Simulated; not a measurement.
# Sn7InRu2Li2, PBE: a self-consistent calculation at fixed positions

Program: an electronic-structure code (development build), plane waves with its own PAW datasets. The cell is a crystal's, with a point defect. It was generated, and needn't be a real material.

## Input

Lengths are in Å, energies in eV and positions fractional. Keys for the starting density, mixing and convergence are left out.

```yaml
crystal:
  lattice:
    - [0.047964, 6.682991, 0.009218]
    - [6.875745, 0.047964, 0.019601]
    - [3.445334, 3.357708, -5.767552]
  atoms:
    - { symbol: Sn, position: [0.727338, 0.514707, 0.256133] }
    - { symbol: In, position: [0.470757, 0.964826, 0.293513] }
    - { symbol: Sn, position: [0.025559, 0.239343, 0.282864] }
    - { symbol: Sn, position: [0.174358, 0.661389, 0.319418] }
    - { symbol: Sn, position: [0.754292, 0.31554, 0.734485] }
    - { symbol: Sn, position: [0.975305, 0.889323, 0.631061] }
    - { symbol: Sn, position: [0.460965, 0.988394, 0.717698] }
    - { symbol: Sn, position: [0.273903, 0.521718, 0.697147] }
    - { symbol: Ru, position: [0.303061, 0.240143, 0.502921] }
    - { symbol: Ru, position: [0.805269, 0.723874, 0.501295] }
    - { symbol: Li, position: [0.036683, 0.014646, 0.976559] }
    - { symbol: Li, position: [0.539801, 0.442215, 0.975437] }
kpoints:
  mp_grid: { grid: [3, 3, 3], shift: [0.5, 0.5, 0.0] }
magnetization:
  spin_polarized: false
scf:
  occupations: { method: fermi_dirac }
  lower_state_search: "off"
hamiltonian:
  pseudopotentials: { kind: paw }
  xc: pbe
basis:
  ecutwfc: 420
```

## Result

- Free energy: -59931.0780 eV per cell, -4994.2565 eV per atom (its zero depends on the PAW datasets)
- Energy extrapolated to zero smearing: -59930.9812 eV per cell
- Valence electrons: 149
- k-points at the start of the run: 14
- Spin: not polarised

Electrons near each atom are the smooth valence density's integral over a sphere (radii in Å: Sn 1.40, In 1.40, Ru 1.40, Li 1.40). The spheres may overlap, only waves up to 11 Å⁻¹ are summed, and the values aren't ionic charges.

| Atom | Electrons |
|---|---|
| Sn 1 | 12.26 |
| In 2 | 11.52 |
| Sn 3 | 12.40 |
| Sn 4 | 12.51 |
| Sn 5 | 12.40 |
| Sn 6 | 12.58 |
| Sn 7 | 12.37 |
| Sn 8 | 12.22 |
| Ru 9 | 15.27 |
| Ru 10 | 15.49 |
| Li 11 | 2.66 |
| Li 12 | 2.92 |

Long-wave Fourier components of the smooth valence density, as its integral over the cell times exp(-iG·r), in electrons:

| h k l | d, Å | Re | Im |
|---|---|---|---|
| 0 1 0 | 5.924 | -3.39 | -0.32 |
| 0 1 1 | 5.895 | 1.49 | 0.52 |
| 1 0 0 | 5.793 | 3.51 | -3.61 |
| 0 0 1 | 5.782 | -49.0 | -0.36 |
| 1 0 1 | 5.779 | -7.66 | -1.29 |
| 1 1 1 | 4.826 | 0.48 | -1.87 |
| 1 -1 0 | 4.758 | 0.13 | -12.5 |
| 1 1 0 | 3.716 | -13.4 | -0.30 |
| 1 1 2 | 3.694 | -5.89 | 14.7 |
| 1 -1 1 | 3.678 | -12.8 | 9.38 |
| 1 -1 -1 | 3.671 | -14.7 | 5.72 |
| 0 2 1 | 3.438 | 1.53 | 11.0 |
| 0 1 -1 | 3.370 | -5.12 | -12.9 |
| 0 1 2 | 3.354 | 7.16 | 1.99 |

This state isn't known to be the ground state.
